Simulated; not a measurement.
# Pd3Gd3Mg3, PBE: a self-consistent calculation at fixed positions

Program: an electronic-structure code (development build), plane waves with its own PAW datasets. The cell matches entry 1537261 of the Crystallography Open Database, at 0.995 times its volume per atom.

## Input

Lengths are in Å, energies in eV and positions fractional. Keys for the starting density, mixing and convergence are left out.

```yaml
crystal:
  lattice:
    - [7.488496, 0.0, 0.0]
    - [-3.744248, 6.485232, 0.0]
    - [0.0, 0.0, 4.034264]
  atoms:
    - { symbol: Pd, position: [0.3333, 0.6667, 0.5] }
    - { symbol: Pd, position: [0.6667, 0.3333, 0.5] }
    - { symbol: Gd, position: [0.41365, 0.0, 0.0] }
    - { symbol: Gd, position: [0.58635, 0.58635, 0.0] }
    - { symbol: Gd, position: [0.0, 0.41365, 0.0] }
    - { symbol: Pd, position: [0.0, 0.0, 0.0] }
    - { symbol: Mg, position: [0.7574, 0.0, 0.5] }
    - { symbol: Mg, position: [0.2426, 0.2426, 0.5] }
    - { symbol: Mg, position: [0.0, 0.7574, 0.5] }
kpoints:
  mp_grid: { grid: [3, 3, 5], shift: [0.0, 0.0, 0.0] }
magnetization:
  spin_polarized: false
scf:
  occupations: { method: fermi_dirac }
  lower_state_search: "off"
hamiltonian:
  pseudopotentials: { kind: paw }
  xc: pbe
basis:
  ecutwfc: 420
```

## Result

- Free energy: -54671.6377 eV per cell, -6074.6264 eV per atom (its zero depends on the PAW datasets)
- Energy extrapolated to zero smearing: -54670.3150 eV per cell
- Valence electrons: 138
- k-points at the start of the run: 12
- Spin: not polarised

Electrons near each atom are the smooth valence density's integral over a sphere (radii in Å: Pd 1.40, Gd 1.40, Mg 1.40). The spheres may overlap, only waves up to 11 Å⁻¹ are summed, and the values aren't ionic charges.

| Atom | Electrons |
|---|---|
| Pd 1 | 17.33 |
| Pd 2 | 17.33 |
| Gd 3 | 15.86 |
| Gd 4 | 15.86 |
| Gd 5 | 15.86 |
| Pd 6 | 17.38 |
| Mg 7 | 9.07 |
| Mg 8 | 9.07 |
| Mg 9 | 9.07 |

Long-wave Fourier components of the smooth valence density, as its integral over the cell times exp(-iG·r), in electrons:

| h k l | d, Å | Re | Im |
|---|---|---|---|
| 0 1 0 | 6.485 | -1.24 | 0.00 |
| 1 0 0 | 6.485 | -1.24 | 0.00 |
| 1 -1 0 | 6.485 | -1.26 | 0.00 |
| 0 0 1 | 4.034 | 0.75 | 0.00 |
| 1 1 0 | 3.744 | 18.1 | -8.88 |
| 1 -2 0 | 3.744 | 18.1 | -8.88 |
| 2 -1 0 | 3.744 | 18.1 | 8.88 |
| 0 1 1 | 3.426 | 9.18 | 0.00 |
| 0 1 -1 | 3.426 | 9.18 | 0.00 |
| 1 0 1 | 3.426 | 9.18 | 0.00 |
| 1 0 -1 | 3.426 | 9.18 | 0.00 |
| 1 -1 1 | 3.426 | 9.20 | 0.00 |
| 1 -1 -1 | 3.426 | 9.20 | 0.00 |
| 0 2 0 | 3.243 | 14.4 | 0.00 |

This state isn't known to be the ground state.
